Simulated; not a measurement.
# YbPt3, PBE: a self-consistent calculation at fixed positions

Program: an electronic-structure code (development build), plane waves with its own PAW datasets. The cell is strained, with displaced atoms. It was generated, and needn't be a real material.

## Input

Lengths are in Å, energies in eV and positions fractional. Keys for the starting density, mixing and convergence are left out.

```yaml
crystal:
  lattice:
    - [4.152795, -0.033927, 0.017348]
    - [-0.033927, 4.075221, 0.044888]
    - [0.017348, 0.044888, 4.032327]
  atoms:
    - { symbol: Yb, position: [0.040127, 0.009517, 0.917979] }
    - { symbol: Pt, position: [0.00184, 0.471695, 0.473362] }
    - { symbol: Pt, position: [0.47004, 0.981321, 0.489818] }
    - { symbol: Pt, position: [0.493864, 0.449527, 0.005436] }
kpoints:
  mp_grid: { grid: [4, 5, 5], shift: [0.0, 0.5, 0.0] }
magnetization:
  spin_polarized: false
scf:
  occupations: { method: fermi_dirac }
  lower_state_search: "off"
hamiltonian:
  pseudopotentials: { kind: paw }
  xc: pbe
basis:
  ecutwfc: 420
```

## Result

- Free energy: -51366.0363 eV per cell, -12841.5091 eV per atom (its zero depends on the PAW datasets)
- Energy extrapolated to zero smearing: -51365.8919 eV per cell
- Valence electrons: 78
- k-points at the start of the run: 51
- Spin: not polarised

Electrons near each atom are the smooth valence density's integral over a sphere (radii in Å: Yb 1.40, Pt 1.40). The spheres may overlap, only waves up to 11 Å⁻¹ are summed, and the values aren't ionic charges.

| Atom | Electrons |
|---|---|
| Yb 1 | 22.50 |
| Pt 2 | 17.05 |
| Pt 3 | 17.08 |
| Pt 4 | 17.03 |

Long-wave Fourier components of the smooth valence density, as the integral over the cell of the density times exp(-iG·r), in electrons:

| h k l | d, Å | Re | Im |
|---|---|---|---|
| 1 0 0 | 4.152 | 5.21 | -8.08 |
| 0 1 0 | 4.074 | 6.33 | -6.20 |
| 0 0 1 | 4.032 | 3.29 | 5.86 |
| 1 -1 0 | 2.933 | 5.06 | -4.78 |
| 1 0 1 | 2.905 | 4.79 | 5.14 |
| 0 1 1 | 2.898 | 3.89 | 5.79 |
| 1 1 0 | 2.884 | 4.74 | -6.19 |
| 1 0 -1 | 2.880 | 1.15 | -8.73 |
| 0 1 -1 | 2.834 | 3.64 | -12.6 |
| 1 -1 -1 | 2.383 | 34.8 | -13.9 |
| 1 1 1 | 2.370 | 37.0 | 11.1 |
| 1 -1 1 | 2.361 | 37.4 | 2.77 |
| 1 1 -1 | 2.322 | 32.5 | -4.99 |
| 2 0 0 | 2.076 | 30.6 | -3.04 |

This state isn't known to be the ground state.
